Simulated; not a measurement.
# Os4Th2, r2SCAN: a self-consistent calculation at fixed positions

Program: an electronic-structure code (development build), plane waves with its own PAW datasets. The cell matches entry 1523003 of the Crystallography Open Database, at 0.972 times its volume per atom.

## Input

Lengths are in Å, energies in eV and positions fractional. Keys for the starting density, mixing and convergence are left out.

```yaml
crystal:
  lattice:
    - [0.0, 3.821322, 3.821322]
    - [3.821322, 0.0, 3.821322]
    - [3.821322, 3.821322, 0.0]
  atoms:
    - { symbol: Os, position: [0.625, 0.625, 0.625] }
    - { symbol: Os, position: [0.125, 0.625, 0.625] }
    - { symbol: Os, position: [0.625, 0.625, 0.125] }
    - { symbol: Os, position: [0.625, 0.125, 0.625] }
    - { symbol: Th, position: [0.0, 0.0, 0.0] }
    - { symbol: Th, position: [0.25, 0.25, 0.25] }
kpoints:
  mp_grid: { grid: [4, 4, 4], shift: [0.0, 0.0, 0.0] }
magnetization:
  spin_polarized: false
scf:
  occupations: { method: fermi_dirac }
  lower_state_search: "off"
hamiltonian:
  pseudopotentials: { kind: paw }
  xc: r2scan
basis:
  ecutwfc: 500
```

## Result

- Free energy: -72081.1741 eV per cell, -12013.5290 eV per atom (its zero depends on the PAW datasets)
- Energy extrapolated to zero smearing: -72081.0947 eV per cell
- Valence electrons: 88
- k-points at the start of the run: 8
- Spin: not polarised

Electrons near each atom are the smooth valence density's integral over a sphere (radii in Å: Os 1.40, Th 1.40). The spheres may overlap, only waves up to 11 Å⁻¹ are summed, and the values aren't ionic charges.

| Atom | Electrons |
|---|---|
| Os 1 | 15.06 |
| Os 2 | 15.06 |
| Os 3 | 15.06 |
| Os 4 | 15.06 |
| Th 5 | 8.74 |
| Th 6 | 8.74 |

Long-wave Fourier components of the smooth valence density, as its integral over the cell times exp(-iG·r), in electrons:

| h k l | d, Å | Re | Im |
|---|---|---|---|
| 0 0 1 | 4.412 | -10.4 | 10.4 |
| 0 1 0 | 4.412 | -10.4 | 10.4 |
| 1 0 0 | 4.412 | -10.4 | 10.4 |
| 1 1 1 | 4.412 | -10.4 | -10.4 |
| 0 1 -1 | 2.702 | 5.82 | 0.00 |
| 1 0 -1 | 2.702 | 5.82 | 0.00 |
| 1 1 2 | 2.702 | 5.82 | 0.00 |
| 1 2 1 | 2.702 | 5.82 | 0.00 |
| 1 -1 0 | 2.702 | 5.82 | 0.00 |
| 2 1 1 | 2.702 | 5.82 | 0.00 |
| 0 1 2 | 2.304 | 11.1 | 11.1 |
| 0 2 1 | 2.304 | 11.1 | 11.1 |
| 1 0 2 | 2.304 | 11.1 | 11.1 |
| 1 1 -1 | 2.304 | 11.1 | -11.1 |

This state isn't known to be the ground state.
